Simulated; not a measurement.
# Ir8V8, r2SCAN: a self-consistent calculation at fixed positions

Program: an electronic-structure code (development build), plane waves with its own PAW datasets. The cell is a slab in vacuum. It was generated, and needn't be a real material.

## Input

Lengths are in Å, energies in eV and positions fractional. Keys for the starting density, mixing and convergence are left out.

```yaml
crystal:
  lattice:
    - [3.711144, 0.0, 0.0]
    - [-0.207019, 4.014971, 0.0]
    - [0.0, 0.0, 30.66443224]
  atoms:
    - { symbol: Ir, position: [0.005744, 0.494802, 0.27719411] }
    - { symbol: Ir, position: [0.000385, 0.482867, 0.40578233] }
    - { symbol: Ir, position: [0.027618, 0.472304, 0.53186241] }
    - { symbol: Ir, position: [0.055113, 0.432455, 0.65801704] }
    - { symbol: Ir, position: [0.002092, 0.982614, 0.34015878] }
    - { symbol: Ir, position: [0.021925, 0.979875, 0.46455892] }
    - { symbol: Ir, position: [0.030886, 0.956487, 0.59487003] }
    - { symbol: Ir, position: [0.05829, 0.960135, 0.72280589] }
    - { symbol: V, position: [0.509557, 0.985813, 0.27739671] }
    - { symbol: V, position: [0.496546, 0.976937, 0.40382444] }
    - { symbol: V, position: [0.521709, 0.953191, 0.5320958] }
    - { symbol: V, position: [0.549034, 0.935168, 0.65594893] }
    - { symbol: V, position: [0.501752, 0.490242, 0.34093027] }
    - { symbol: V, position: [0.512165, 0.497821, 0.46576802] }
    - { symbol: V, position: [0.561825, 0.435233, 0.59383111] }
    - { symbol: V, position: [0.560468, 0.459592, 0.71964619] }
kpoints:
  mp_grid: { grid: [5, 5, 1], shift: [0.5, 0.0, 0.0] }
magnetization:
  spin_polarized: false
scf:
  occupations: { method: fermi_dirac, width: 0.0303 }
  lower_state_search: "off"
hamiltonian:
  pseudopotentials: { kind: paw }
  xc: r2scan
efield:
  axis: 3
  dipole_correction: true
  amplitude: 0.019
basis:
  ecutwfc: 500
```

## Result

- Free energy: -118927.6895 eV per cell, -7432.9806 eV per atom (its zero depends on the PAW datasets)
- Energy extrapolated to zero smearing: -118927.6589 eV per cell
- Valence electrons: 240
- k-points at the start of the run: 13
- Spin: not polarised

Electrons near each atom are the smooth valence density's integral over a sphere (radii in Å: Ir 1.40, V 1.40). The spheres may overlap, only waves up to 11 Å⁻¹ are summed, and the values aren't ionic charges.

| Atom | Electrons |
|---|---|
| Ir 1 | 15.90 |
| Ir 2 | 16.19 |
| Ir 3 | 16.11 |
| Ir 4 | 16.13 |
| Ir 5 | 16.11 |
| Ir 6 | 16.15 |
| Ir 7 | 16.19 |
| Ir 8 | 15.86 |
| V 9 | 12.01 |
| V 10 | 12.40 |
| V 11 | 12.29 |
| V 12 | 12.33 |
| V 13 | 12.30 |
| V 14 | 12.35 |
| V 15 | 12.40 |
| V 16 | 12.02 |

Long-wave Fourier components of the smooth valence density, as its integral over the cell times exp(-iG·r), in electrons:

| h k l | d, Å | Re | Im |
|---|---|---|---|
| 0 0 1 | 30.664 | -151 | -0.93 |
| 0 0 2 | 15.332 | -3.57 | 0.29 |
| 0 0 3 | 10.222 | 51.2 | 0.42 |
| 0 0 4 | 7.666 | 1.89 | 0.58 |
| 0 0 5 | 6.133 | -28.2 | -2.02 |
| 0 0 6 | 5.111 | -7.21 | 1.86 |
| 0 0 7 | 4.381 | 27.3 | -0.60 |
| 0 1 0 | 4.015 | 0.10 | 2.34 |
| 0 1 1 | 3.981 | 2.30 | 1.34 |
| 0 1 -1 | 3.981 | -1.84 | -4.59 |
| 0 1 2 | 3.884 | -3.40 | 1.02 |
| 0 1 -2 | 3.884 | 2.00 | 0.77 |
| 0 0 8 | 3.833 | -0.22 | -0.40 |
| 0 1 3 | 3.737 | 2.25 | -4.42 |

This state isn't known to be the ground state.
